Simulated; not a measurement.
# Ba3MgTa2F9, BLYP: a self-consistent calculation at fixed positions

Program: an electronic-structure code (development build), plane waves with its own PAW datasets. The cell is a known structure type with other elements put in, at an estimated volume. It was generated, and needn't be a real material.

## Input

Lengths are in Å, energies in eV and positions fractional. Keys for the starting density, mixing and convergence are left out.

```yaml
crystal:
  lattice:
    - [5.943582, 0.0, 0.0]
    - [-2.971786, 5.147292, 0.0]
    - [0.0, 0.0, 7.302293]
  atoms:
    - { symbol: Ba, position: [0.33333, 0.66667, 0.665] }
    - { symbol: Ba, position: [0.66667, 0.33333, 0.335] }
    - { symbol: Ba, position: [0.0, 0.0, 0.0] }
    - { symbol: Mg, position: [0.0, 0.0, 0.5] }
    - { symbol: Ta, position: [0.33333, 0.66667, 0.1776] }
    - { symbol: Ta, position: [0.66667, 0.33333, 0.8224] }
    - { symbol: F, position: [0.5, 0.0, 0.0] }
    - { symbol: F, position: [0.0, 0.5, 0.0] }
    - { symbol: F, position: [0.5, 0.5, 0.0] }
    - { symbol: F, position: [0.17082, 0.34164, 0.32515] }
    - { symbol: F, position: [0.65836, 0.82918, 0.32515] }
    - { symbol: F, position: [0.17082, 0.82918, 0.32515] }
    - { symbol: F, position: [0.34164, 0.17082, 0.67485] }
    - { symbol: F, position: [0.82918, 0.65836, 0.67485] }
    - { symbol: F, position: [0.82918, 0.17082, 0.67485] }
kpoints:
  mp_grid: { grid: [4, 4, 3], shift: [0.0, 0.0, 0.0] }
magnetization:
  spin_polarized: false
scf:
  occupations: { method: gaussian, width: 0.0117 }
  lower_state_search: "off"
hamiltonian:
  pseudopotentials: { kind: paw }
  xc: blyp
basis:
  ecutwfc: 420
```

## Result

- Free energy: -47046.4738 eV per cell, -3136.4316 eV per atom (its zero depends on the PAW datasets)
- Energy extrapolated to zero smearing: -47046.4731 eV per cell
- Valence electrons: 129
- k-points at the start of the run: 9
- Spin: not polarised

Electrons near each atom are the smooth valence density's integral over a sphere (radii in Å: Ba 1.40, Mg 1.40, Ta 1.40, F 0.96). The spheres may overlap, only waves up to 11 Å⁻¹ are summed, and the values aren't ionic charges.

| Atom | Electrons |
|---|---|
| Ba 1 | 7.47 |
| Ba 2 | 7.47 |
| Ba 3 | 7.45 |
| Mg 4 | 9.18 |
| Ta 5 | 11.84 |
| Ta 6 | 11.84 |
| F 7 | 6.76 |
| F 8 | 6.76 |
| F 9 | 6.76 |
| F 10 | 6.78 |
| F 11 | 6.78 |
| F 12 | 6.78 |
| F 13 | 6.78 |
| F 14 | 6.78 |
| F 15 | 6.78 |

Long-wave Fourier components of the smooth valence density, as its integral over the cell times exp(-iG·r), in electrons:

| h k l | d, Å | Re | Im |
|---|---|---|---|
| 0 0 1 | 7.302 | 2.51 | 0.00 |
| 0 1 0 | 5.147 | -2.71 | 0.00 |
| 1 0 0 | 5.147 | -2.71 | 0.00 |
| 1 -1 0 | 5.147 | -2.71 | 0.00 |
| 1 0 1 | 4.207 | -28.0 | 0.00 |
| 1 0 -1 | 4.207 | 3.66 | 0.00 |
| 1 -1 1 | 4.207 | 3.66 | 0.00 |
| 1 -1 -1 | 4.207 | -28.0 | 0.00 |
| 0 1 1 | 4.207 | 3.66 | 0.00 |
| 0 1 -1 | 4.207 | -28.0 | 0.00 |
| 0 0 2 | 3.651 | -5.07 | 0.00 |
| 0 1 2 | 2.978 | 14.2 | 0.00 |
| 0 1 -2 | 2.978 | 2.00 | 0.00 |
| 1 0 2 | 2.978 | 2.00 | 0.00 |

This state isn't known to be the ground state.
